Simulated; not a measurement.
# Tl2Ga2Se4, a composed functional: a self-consistent calculation at fixed positions

Program: an electronic-structure code (development build), plane waves with its own PAW datasets. The cell matches entry 7221239 of the Crystallography Open Database, at 1.034 times its volume per atom.

## Input

Lengths are in Å, energies in eV and positions fractional. Keys for the starting density, mixing and convergence are left out.

```yaml
crystal:
  lattice:
    - [0.0, 0.0, 6.488967]
    - [4.071657, -4.071657, 3.244483]
    - [4.071657, 4.071657, -3.244483]
  atoms:
    - { symbol: Tl, position: [0.25, 0.0, 0.0] }
    - { symbol: Tl, position: [0.75, 0.0, 0.0] }
    - { symbol: Ga, position: [0.75, 0.5, 0.5] }
    - { symbol: Ga, position: [0.25, 0.5, 0.5] }
    - { symbol: Se, position: [0.657, 0.5, 0.814] }
    - { symbol: Se, position: [0.157, 0.186, 0.5] }
    - { symbol: Se, position: [0.343, 0.5, 0.186] }
    - { symbol: Se, position: [0.843, 0.814, 0.5] }
kpoints:
  mp_grid: { grid: [4, 3, 3], shift: [0.0, 0.5, 0.5] }
magnetization:
  spin_polarized: false
scf:
  occupations: { method: fermi_dirac, width: 0.0522 }
  lower_state_search: "off"
hamiltonian:
  pseudopotentials: { kind: paw }
  xc: { exchange: slater, correlation: vwn5 }
basis:
  ecutwfc: 420
```

## Result

- Free energy: -51248.1305 eV per cell, -6406.0163 eV per atom (its zero depends on the PAW datasets)
- Energy extrapolated to zero smearing: -51248.1302 eV per cell
- Valence electrons: 116
- k-points at the start of the run: 14
- Spin: not polarised

Electrons near each atom are the smooth valence density's integral over a sphere (radii in Å: Tl 1.40, Ga 1.40, Se 1.40). The spheres may overlap, only waves up to 11 Å⁻¹ are summed, and the values aren't ionic charges.

| Atom | Electrons |
|---|---|
| Tl 1 | 11.09 |
| Tl 2 | 11.09 |
| Ga 3 | 12.17 |
| Ga 4 | 12.17 |
| Se 5 | 15.02 |
| Se 6 | 15.02 |
| Se 7 | 15.02 |
| Se 8 | 15.02 |

Long-wave Fourier components of the smooth valence density, as its integral over the cell times exp(-iG·r), in electrons:

| h k l | d, Å | Re | Im |
|---|---|---|---|
| 0 0 1 | 5.758 | -19.0 | 0.00 |
| 0 1 0 | 5.758 | -19.0 | 0.00 |
| 0 1 -1 | 4.072 | 18.6 | 0.00 |
| 0 1 1 | 4.072 | 18.6 | 0.00 |
| 2 1 -1 | 3.244 | 12.3 | 0.00 |
| 1 1 -2 | 3.176 | -34.7 | 0.00 |
| 1 2 -1 | 3.176 | 34.7 | 0.00 |
| 1 0 1 | 3.176 | -34.7 | 0.00 |
| 1 0 -2 | 3.176 | 34.7 | 0.00 |
| 1 2 0 | 3.176 | -34.7 | 0.00 |
| 1 -1 0 | 3.176 | 34.7 | 0.00 |
| 1 1 1 | 3.176 | 34.7 | 0.00 |
| 1 -1 -1 | 3.176 | -34.7 | 0.00 |
| 0 0 2 | 2.879 | 37.1 | 0.00 |

This state isn't known to be the ground state.
